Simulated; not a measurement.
# Ge4Pt4Te4, a composed functional: a self-consistent calculation at fixed positions

Program: an electronic-structure code (development build), plane waves with its own PAW datasets. The cell is a known structure type with other elements put in, then strained and with its atoms displaced. It was generated, and needn't be a real material.

## Input

Lengths are in Å, energies in eV and positions fractional. Keys for the starting density, mixing and convergence are left out.

```yaml
crystal:
  lattice:
    - [6.326972, 0.102022, -0.170021]
    - [0.102988, 6.359459, -0.0678]
    - [-0.169371, -0.066906, 6.402743]
  atoms:
    - { symbol: Ge, position: [0.370718, 0.108009, 0.564201] }
    - { symbol: Ge, position: [0.644661, 0.865984, 0.133632] }
    - { symbol: Ge, position: [0.125251, 0.118272, 0.126347] }
    - { symbol: Ge, position: [0.882101, 0.877435, 0.622726] }
    - { symbol: Pt, position: [0.033543, 0.763131, 0.016375] }
    - { symbol: Pt, position: [0.03027, 0.273113, 0.516592] }
    - { symbol: Pt, position: [0.478827, 0.768862, 0.440437] }
    - { symbol: Pt, position: [0.509535, 0.283159, 0.01892] }
    - { symbol: Te, position: [0.62705, 0.326428, 0.40343] }
    - { symbol: Te, position: [0.345416, 0.643979, 0.916067] }
    - { symbol: Te, position: [0.884333, 0.367684, 0.830309] }
    - { symbol: Te, position: [0.047291, 0.645968, 0.391361] }
kpoints:
  mp_grid: { grid: [3, 3, 3], shift: [0.0, 0.0, 0.0] }
magnetization:
  spin_polarized: false
scf:
  occupations: { method: fermi_dirac }
  lower_state_search: "off"
hamiltonian:
  pseudopotentials: { kind: paw }
  xc: { exchange: { slater: 0.86, rpw86: 0.14 }, correlation: pbe }
basis:
  ecutwfc: 420
```

## Result

- Free energy: -92886.6811 eV per cell, -7740.5568 eV per atom (its zero depends on the PAW datasets)
- Energy extrapolated to zero smearing: -92886.5927 eV per cell
- Valence electrons: 192
- k-points at the start of the run: 14
- Spin: not polarised

Electrons near each atom are the smooth valence density's integral over a sphere (radii in Å: Ge 1.40, Pt 1.40, Te 1.40). The spheres may overlap, only waves up to 11 Å⁻¹ are summed, and the values aren't ionic charges.

| Atom | Electrons |
|---|---|
| Ge 1 | 13.19 |
| Ge 2 | 12.91 |
| Ge 3 | 12.78 |
| Ge 4 | 12.92 |
| Pt 5 | 17.45 |
| Pt 6 | 17.40 |
| Pt 7 | 16.97 |
| Pt 8 | 16.95 |
| Te 9 | 14.26 |
| Te 10 | 14.49 |
| Te 11 | 14.29 |
| Te 12 | 14.38 |

Long-wave Fourier components of the smooth valence density, as its integral over the cell times exp(-iG·r), in electrons:

| h k l | d, Å | Re | Im |
|---|---|---|---|
| 0 0 1 | 6.395 | -5.79 | -9.84 |
| 0 1 0 | 6.356 | 1.46 | 1.43 |
| 1 0 0 | 6.318 | 7.26 | -3.54 |
| 1 0 -1 | 4.618 | -1.38 | -15.8 |
| 0 1 -1 | 4.553 | -12.1 | 13.8 |
| 1 1 0 | 4.553 | 1.07 | 2.45 |
| 0 1 1 | 4.464 | 2.99 | 1.37 |
| 1 -1 0 | 4.412 | -7.79 | -6.83 |
| 1 0 1 | 4.380 | -3.51 | 6.72 |
| 1 1 -1 | 3.804 | 14.6 | 15.6 |
| 1 -1 -1 | 3.671 | 9.95 | -5.17 |
| 1 1 1 | 3.621 | 19.7 | 23.6 |
| 1 -1 1 | 3.593 | 2.24 | -13.5 |
| 0 0 2 | 3.197 | 52.9 | -0.88 |

This state isn't known to be the ground state.
